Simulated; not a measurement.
# Gd4H4Rh, RPBE: a self-consistent calculation at fixed positions

Program: an electronic-structure code (development build), plane waves with its own PAW datasets. The cell is a known structure type with other elements put in, at an estimated volume. It was generated, and needn't be a real material.

## Input

Lengths are in Å, energies in eV and positions fractional. Keys for the starting density, mixing and convergence are left out.

```yaml
crystal:
  lattice:
    - [0.0, 0.0, 5.06690183]
    - [3.90396627, -3.90396627, 2.53345041]
    - [3.90396627, 3.90396627, -2.53345041]
  atoms:
    - { symbol: Gd, position: [0.211, 0.184, 0.606] }
    - { symbol: Gd, position: [0.395, 0.394, 0.184] }
    - { symbol: Gd, position: [0.789, 0.816, 0.394] }
    - { symbol: Gd, position: [0.605, 0.606, 0.816] }
    - { symbol: H, position: [0.292, 0.774, 0.358] }
    - { symbol: H, position: [0.066, 0.642, 0.774] }
    - { symbol: H, position: [0.708, 0.226, 0.642] }
    - { symbol: H, position: [0.934, 0.358, 0.226] }
    - { symbol: Rh, position: [0.0, 0.0, 0.0] }
kpoints:
  mp_grid: { grid: [4, 3, 3], shift: [0.5, 0.5, 0.5] }
magnetization:
  spin_polarized: false
scf:
  occupations: { method: fermi_dirac, width: 0.0676 }
  lower_state_search: "off"
hamiltonian:
  pseudopotentials: { kind: paw }
  xc: rpbe
basis:
  ecutwfc: 420
```

## Result

- Free energy: -43820.0476 eV per cell, -4868.8942 eV per atom (its zero depends on the PAW datasets)
- Energy extrapolated to zero smearing: -43819.3709 eV per cell
- Valence electrons: 93
- k-points at the start of the run: 18
- Spin: not polarised

Electrons near each atom are the smooth valence density's integral over a sphere (radii in Å: Gd 1.40, H 0.66, Rh 1.40). The spheres may overlap, only waves up to 11 Å⁻¹ are summed, and the values aren't ionic charges.

| Atom | Electrons |
|---|---|
| Gd 1 | 15.87 |
| Gd 2 | 15.87 |
| Gd 3 | 15.87 |
| Gd 4 | 15.87 |
| H 5 | 0.61 |
| H 6 | 0.61 |
| H 7 | 0.61 |
| H 8 | 0.61 |
| Rh 9 | 15.91 |

Long-wave Fourier components of the smooth valence density, as its integral over the cell times exp(-iG·r), in electrons:

| h k l | d, Å | Re | Im |
|---|---|---|---|
| 0 0 1 | 5.521 | 2.46 | 0.00 |
| 0 1 0 | 5.521 | 2.46 | 0.00 |
| 1 0 -1 | 4.250 | -0.05 | 0.00 |
| 1 0 0 | 4.250 | -0.05 | 0.00 |
| 1 1 0 | 4.250 | -0.05 | 0.00 |
| 1 1 -1 | 4.250 | -0.05 | 0.00 |
| 0 1 1 | 3.904 | -3.36 | 0.00 |
| 0 1 -1 | 3.904 | -3.36 | 0.00 |
| 1 1 -2 | 2.875 | 0.64 | 0.00 |
| 1 0 1 | 2.875 | 0.64 | 0.00 |
| 1 0 -2 | 2.875 | 48.1 | 0.00 |
| 1 1 1 | 2.875 | 48.1 | 0.00 |
| 1 2 -1 | 2.875 | 48.1 | 0.00 |
| 1 -1 0 | 2.875 | 48.1 | 0.00 |

This state isn't known to be the ground state.
